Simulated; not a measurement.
# LaB6, a composed functional: a self-consistent calculation at fixed positions

Program: an electronic-structure code (development build), plane waves with its own PAW datasets. The cell is a known structure type with other elements put in, at an estimated volume. It was generated, and needn't be a real material.

## Input

Lengths are in Å, energies in eV and positions fractional. Keys for the starting density, mixing and convergence are left out.

```yaml
crystal:
  lattice:
    - [4.228388, 0.0, 0.0]
    - [0.0, 4.228388, 0.0]
    - [0.0, 0.0, 4.228388]
  atoms:
    - { symbol: La, position: [0.0, 0.0, 0.0] }
    - { symbol: B, position: [0.5, 0.5, 0.207] }
    - { symbol: B, position: [0.5, 0.5, 0.793] }
    - { symbol: B, position: [0.207, 0.5, 0.5] }
    - { symbol: B, position: [0.793, 0.5, 0.5] }
    - { symbol: B, position: [0.5, 0.207, 0.5] }
    - { symbol: B, position: [0.5, 0.793, 0.5] }
kpoints:
  mp_grid: { grid: [4, 4, 4], shift: [0.0, 0.0, 0.0] }
magnetization:
  spin_polarized: false
scf:
  occupations: { method: fermi_dirac }
  lower_state_search: "off"
hamiltonian:
  pseudopotentials: { kind: paw }
  xc: { exchange: { slater: 0.37, rpbe: 0.63 }, correlation: pbe }
basis:
  ecutwfc: 420
```

## Result

- Free energy: -7088.8019 eV per cell, -1012.6860 eV per atom (its zero depends on the PAW datasets)
- Energy extrapolated to zero smearing: -7088.7735 eV per cell
- Valence electrons: 29
- k-points at the start of the run: 10
- Spin: not polarised

Electrons near each atom are the smooth valence density's integral over a sphere (radii in Å: La 1.40, B 1.15). The spheres may overlap, only waves up to 11 Å⁻¹ are summed, and the values aren't ionic charges.

| Atom | Electrons |
|---|---|
| La 1 | 8.15 |
| B 2 | 3.50 |
| B 3 | 3.50 |
| B 4 | 3.50 |
| B 5 | 3.50 |
| B 6 | 3.50 |
| B 7 | 3.50 |

Long-wave Fourier components of the smooth valence density, as its integral over the cell times exp(-iG·r), in electrons:

| h k l | d, Å | Re | Im |
|---|---|---|---|
| 0 0 1 | 4.228 | -0.85 | 0.00 |
| 0 1 0 | 4.228 | -0.85 | 0.00 |
| 1 0 0 | 4.228 | -0.85 | 0.00 |
| 0 1 1 | 2.990 | 5.23 | 0.00 |
| 0 1 -1 | 2.990 | 5.23 | 0.00 |
| 1 0 1 | 2.990 | 5.23 | 0.00 |
| 1 0 -1 | 2.990 | 5.23 | 0.00 |
| 1 1 0 | 2.990 | 5.23 | 0.00 |
| 1 -1 0 | 2.990 | 5.23 | 0.00 |
| 1 1 1 | 2.441 | 4.16 | 0.00 |
| 1 1 -1 | 2.441 | 4.16 | 0.00 |
| 1 -1 1 | 2.441 | 4.16 | 0.00 |
| 1 -1 -1 | 2.441 | 4.16 | 0.00 |
| 0 0 2 | 2.114 | 3.20 | 0.00 |

This state isn't known to be the ground state.
